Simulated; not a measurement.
# Gd3SIn, PBEsol: a self-consistent calculation at fixed positions

Program: an electronic-structure code (development build), plane waves with its own PAW datasets. The cell is a known structure type with other elements put in, at an estimated volume. It was generated, and needn't be a real material.

## Input

Lengths are in Å, energies in eV and positions fractional. Keys for the starting density, mixing and convergence are left out.

```yaml
crystal:
  lattice:
    - [5.07314901, 0.0, 0.0]
    - [0.0, 5.07314901, 0.0]
    - [0.0, 0.0, 5.07314901]
  atoms:
    - { symbol: Gd, position: [0.5, 0.5, 0.0] }
    - { symbol: Gd, position: [0.0, 0.5, 0.5] }
    - { symbol: Gd, position: [0.5, 0.0, 0.5] }
    - { symbol: S, position: [0.5, 0.5, 0.5] }
    - { symbol: In, position: [0.0, 0.0, 0.0] }
kpoints:
  mp_grid: { grid: [4, 4, 4], shift: [0.5, 0.5, 0.5] }
magnetization:
  spin_polarized: false
scf:
  occupations: { method: fermi_dirac, width: 0.0979 }
  lower_state_search: "off"
hamiltonian:
  pseudopotentials: { kind: paw }
  xc: pbesol
basis:
  ecutwfc: 420
```

## Result

- Free energy: -34078.3770 eV per cell, -6815.6754 eV per atom (its zero depends on the PAW datasets)
- Energy extrapolated to zero smearing: -34077.2208 eV per cell
- Valence electrons: 73
- k-points at the start of the run: 4
- Spin: not polarised

Electrons near each atom are the smooth valence density's integral over a sphere (radii in Å: Gd 1.40, S 1.32, In 1.40). The spheres may overlap, only waves up to 11 Å⁻¹ are summed, and the values aren't ionic charges.

| Atom | Electrons |
|---|---|
| Gd 1 | 16.00 |
| Gd 2 | 16.00 |
| Gd 3 | 16.00 |
| S 4 | 5.88 |
| In 5 | 11.43 |

Long-wave Fourier components of the smooth valence density, as its integral over the cell times exp(-iG·r), in electrons:

| h k l | d, Å | Re | Im |
|---|---|---|---|
| 0 0 1 | 5.073 | -8.47 | 0.00 |
| 0 1 0 | 5.073 | -8.47 | 0.00 |
| 1 0 0 | 5.073 | -8.47 | 0.00 |
| 0 1 1 | 3.587 | 0.15 | 0.00 |
| 0 1 -1 | 3.587 | 0.15 | 0.00 |
| 1 0 1 | 3.587 | 0.15 | 0.00 |
| 1 0 -1 | 3.587 | 0.15 | 0.00 |
| 1 1 0 | 3.587 | 0.15 | 0.00 |
| 1 -1 0 | 3.587 | 0.15 | 0.00 |
| 1 1 1 | 2.929 | 35.7 | 0.00 |
| 1 1 -1 | 2.929 | 35.7 | 0.00 |
| 1 -1 1 | 2.929 | 35.7 | 0.00 |
| 1 -1 -1 | 2.929 | 35.7 | 0.00 |
| 0 0 2 | 2.537 | 35.2 | 0.00 |

This state isn't known to be the ground state.
